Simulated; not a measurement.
# O2Br2, PBE: a self-consistent calculation at fixed positions

Program: an electronic-structure code (development build), plane waves with its own PAW datasets. The cell is a known structure type with other elements put in, at an estimated volume. It was generated, and needn't be a real material.

## Input

Lengths are in Å, energies in eV and positions fractional. Keys for the starting density, mixing and convergence are left out.

```yaml
crystal:
  lattice:
    - [3.677172, 0.0, 0.0]
    - [1.838586, -5.184315, 0.0]
    - [0.0, 0.0, -4.214061]
  atoms:
    - { symbol: O, position: [0.392, 0.216, 0.75] }
    - { symbol: O, position: [0.608, 0.784, 0.25] }
    - { symbol: Br, position: [0.1333, 0.7334, 0.75] }
    - { symbol: Br, position: [0.8667, 0.2666, 0.25] }
kpoints:
  mp_grid: { grid: [5, 4, 4], shift: [0.5, 0.0, 0.5] }
magnetization:
  spin_polarized: false
scf:
  occupations: { method: fermi_dirac }
  lower_state_search: "off"
hamiltonian:
  pseudopotentials: { kind: paw }
  xc: pbe
basis:
  ecutwfc: 420
```

## Result

- Free energy: -6690.0856 eV per cell, -1672.5214 eV per atom (its zero depends on the PAW datasets)
- Energy extrapolated to zero smearing: -6689.9505 eV per cell
- Valence electrons: 26
- k-points at the start of the run: 22
- Spin: not polarised

Electrons near each atom are the smooth valence density's integral over a sphere (radii in Å: O 0.95, Br 1.40). The spheres may overlap, only waves up to 11 Å⁻¹ are summed, and the values aren't ionic charges.

| Atom | Electrons |
|---|---|
| O 1 | 5.14 |
| O 2 | 5.14 |
| Br 3 | 5.59 |
| Br 4 | 5.59 |

Long-wave Fourier components of the smooth valence density, as the integral over the cell of the density times exp(-iG·r), in electrons:

| h k l | d, Å | Re | Im |
|---|---|---|---|
| 0 1 0 | 5.184 | 1.26 | 0.00 |
| 1 0 0 | 3.466 | -2.72 | 0.00 |
| 1 1 0 | 3.466 | -2.72 | 0.00 |
| 0 1 1 | 3.270 | 2.62 | 0.00 |
| 0 1 -1 | 3.270 | -2.62 | 0.00 |
| 1 0 1 | 2.677 | 8.08 | 0.00 |
| 1 0 -1 | 2.677 | -8.08 | 0.00 |
| 1 1 1 | 2.677 | -8.08 | 0.00 |
| 1 1 -1 | 2.677 | 8.08 | 0.00 |
| 0 2 0 | 2.592 | -10.8 | 0.00 |
| 1 2 0 | 2.518 | 0.40 | 0.00 |
| 1 -1 0 | 2.518 | 0.40 | 0.00 |
| 0 2 1 | 2.208 | 3.15 | 0.00 |
| 0 2 -1 | 2.208 | -3.15 | 0.00 |

This state isn't known to be the ground state.
